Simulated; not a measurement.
# Bi4S4CoNbSn, r2SCAN: a self-consistent calculation at fixed positions

Program: an electronic-structure code (development build), plane waves with its own PAW datasets. The cell is a stack of two films. It was generated, and needn't be a real material.

## Input

Lengths are in Å, energies in eV and positions fractional. Keys for the starting density, mixing and convergence are left out.

```yaml
crystal:
  lattice:
    - [4.218485, -0.021755, 0.017111]
    - [0.030766, -6.031289, 0.008497]
    - [0.047309, -0.016611, 11.707318]
  atoms:
    - { symbol: Bi, position: [0.333091, 0.903165, 0.095378] }
    - { symbol: Bi, position: [0.831743, 0.375692, 0.280669] }
    - { symbol: Bi, position: [0.327485, 0.893256, 0.469004] }
    - { symbol: Bi, position: [0.826483, 0.384632, 0.662947] }
    - { symbol: S, position: [0.835541, 0.661046, 0.095969] }
    - { symbol: S, position: [0.336741, 0.187082, 0.269982] }
    - { symbol: S, position: [0.852834, 0.662851, 0.461819] }
    - { symbol: S, position: [0.327841, 0.147422, 0.661036] }
    - { symbol: Co, position: [0.612841, 0.672885, 0.887215] }
    - { symbol: Nb, position: [0.115216, 0.891072, 0.877907] }
    - { symbol: Sn, position: [0.60086, 0.149994, 0.87265] }
kpoints:
  mp_grid: { grid: [4, 3, 2], shift: [0.0, 0.0, 0.5] }
magnetization:
  spin_polarized: false
scf:
  occupations: { method: fermi_dirac }
  lower_state_search: "off"
hamiltonian:
  pseudopotentials: { kind: paw }
  xc: r2scan
basis:
  ecutwfc: 500
```

## Result

- Free energy: -68994.0528 eV per cell, -6272.1866 eV per atom (its zero depends on the PAW datasets)
- Energy extrapolated to zero smearing: -68993.9343 eV per cell
- Valence electrons: 128
- k-points at the start of the run: 12
- Spin: not polarised

Electrons near each atom are the smooth valence density's integral over a sphere (radii in Å: Bi 1.40, S 1.32, Co 1.39, Nb 1.40, Sn 1.40). The spheres may overlap, only waves up to 11 Å⁻¹ are summed, and the values aren't ionic charges.

| Atom | Electrons |
|---|---|
| Bi 1 | 12.97 |
| Bi 2 | 12.94 |
| Bi 3 | 12.81 |
| Bi 4 | 12.82 |
| S 5 | 5.35 |
| S 6 | 5.58 |
| S 7 | 5.42 |
| S 8 | 5.41 |
| Co 9 | 16.50 |
| Nb 10 | 11.46 |
| Sn 11 | 12.45 |

Long-wave Fourier components of the smooth valence density, as its integral over the cell times exp(-iG·r), in electrons:

| h k l | d, Å | Re | Im |
|---|---|---|---|
| 0 0 1 | 11.707 | 14.0 | 11.1 |
| 0 1 0 | 6.031 | 9.60 | 8.80 |
| 0 0 2 | 5.854 | 0.49 | 19.5 |
| 0 1 1 | 5.367 | 8.02 | 16.2 |
| 0 1 -1 | 5.355 | 9.73 | 12.8 |
| 1 0 0 | 4.218 | -12.1 | 9.23 |
| 0 1 2 | 4.206 | 4.53 | 34.6 |
| 0 1 -2 | 4.195 | 25.7 | 24.4 |
| 1 0 1 | 3.979 | -21.3 | -2.66 |
| 1 0 -1 | 3.958 | -1.57 | 10.5 |
| 0 0 3 | 3.902 | -14.3 | 16.8 |
| 1 1 0 | 3.473 | -1.36 | -39.7 |
| 1 -1 0 | 3.440 | -22.3 | -29.8 |
| 1 0 2 | 3.435 | -17.4 | -23.8 |

This state isn't known to be the ground state.
